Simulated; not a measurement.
# NF6Rb2, PBE0: a self-consistent calculation at fixed positions

Program: an electronic-structure code (development build), plane waves with its own PAW datasets. The cell is a known structure type with other elements put in, at an estimated volume. It was generated, and needn't be a real material.

## Input

Lengths are in Å, energies in eV and positions fractional. Keys for the starting density, mixing and convergence are left out.

```yaml
crystal:
  lattice:
    - [5.959207, 0.0, 0.0]
    - [-2.979604, 5.160825, 0.0]
    - [0.0, 0.0, 4.677793]
  atoms:
    - { symbol: "N", position: [0.0, 0.0, 0.0] }
    - { symbol: F, position: [0.167, 0.833, 0.206] }
    - { symbol: F, position: [0.167, 0.334, 0.206] }
    - { symbol: F, position: [0.666, 0.833, 0.206] }
    - { symbol: F, position: [0.833, 0.167, 0.794] }
    - { symbol: F, position: [0.334, 0.167, 0.794] }
    - { symbol: F, position: [0.833, 0.666, 0.794] }
    - { symbol: Rb, position: [0.3333, 0.6667, 0.691] }
    - { symbol: Rb, position: [0.6667, 0.3333, 0.309] }
kpoints:
  mp_grid: { grid: [2, 2, 3], shift: [0, 0, 0] }
magnetization:
  spin_polarized: false
scf:
  occupations: { method: fermi_dirac }
hamiltonian:
  pseudopotentials: { kind: paw }
  xc: pbe0
basis:
  ecutwfc: 420
```

## Result

The hybrid ran on the mesh above. Its free energy and density were then corrected to a 4×4×4 mesh, by adding the change that a PBE run showed between the two meshes.

- Free energy: -11761.3788 eV per cell, -1306.8199 eV per atom (its zero depends on the PAW datasets)
- Valence electrons: 65
- k-points at the start of the run: 6
- Spin: not polarised

Electrons near each atom are the smooth valence density's integral over a sphere (radii in Å: N 1.02, F 0.96, Rb 1.40). The spheres may overlap, only waves up to 11 Å⁻¹ are summed, and the values aren't ionic charges.

| Atom | Electrons |
|---|---|
| N 1 | 3.82 |
| F 2 | 6.53 |
| F 3 | 6.53 |
| F 4 | 6.53 |
| F 5 | 6.53 |
| F 6 | 6.53 |
| F 7 | 6.53 |
| Rb 8 | 7.46 |
| Rb 9 | 7.46 |

Long-wave Fourier components of the smooth valence density, as its integral over the cell times exp(-iG·r), in electrons:

| h k l | d, Å | Re | Im |
|---|---|---|---|
| 1 -1 0 | 5.161 | 3.77 | 0.00 |
| 1 0 0 | 5.161 | 3.77 | 0.00 |
| 0 1 0 | 5.161 | 3.77 | 0.00 |
| 0 0 1 | 4.678 | 9.70 | 0.00 |
| 1 -1 1 | 3.466 | 8.14 | 0.00 |
| 1 -1 -1 | 3.466 | 4.73 | 0.00 |
| 1 0 1 | 3.466 | 4.73 | 0.00 |
| 1 0 -1 | 3.466 | 8.14 | 0.00 |
| 0 1 1 | 3.466 | 8.14 | 0.00 |
| 0 1 -1 | 3.466 | 4.73 | 0.00 |
| 2 -1 0 | 2.980 | 0.15 | 0.00 |
| 1 -2 0 | 2.980 | 0.15 | 0.00 |
| 1 1 0 | 2.980 | 0.15 | 0.00 |
| 2 -2 0 | 2.580 | -15.7 | 0.00 |

This state isn't known to be the ground state.
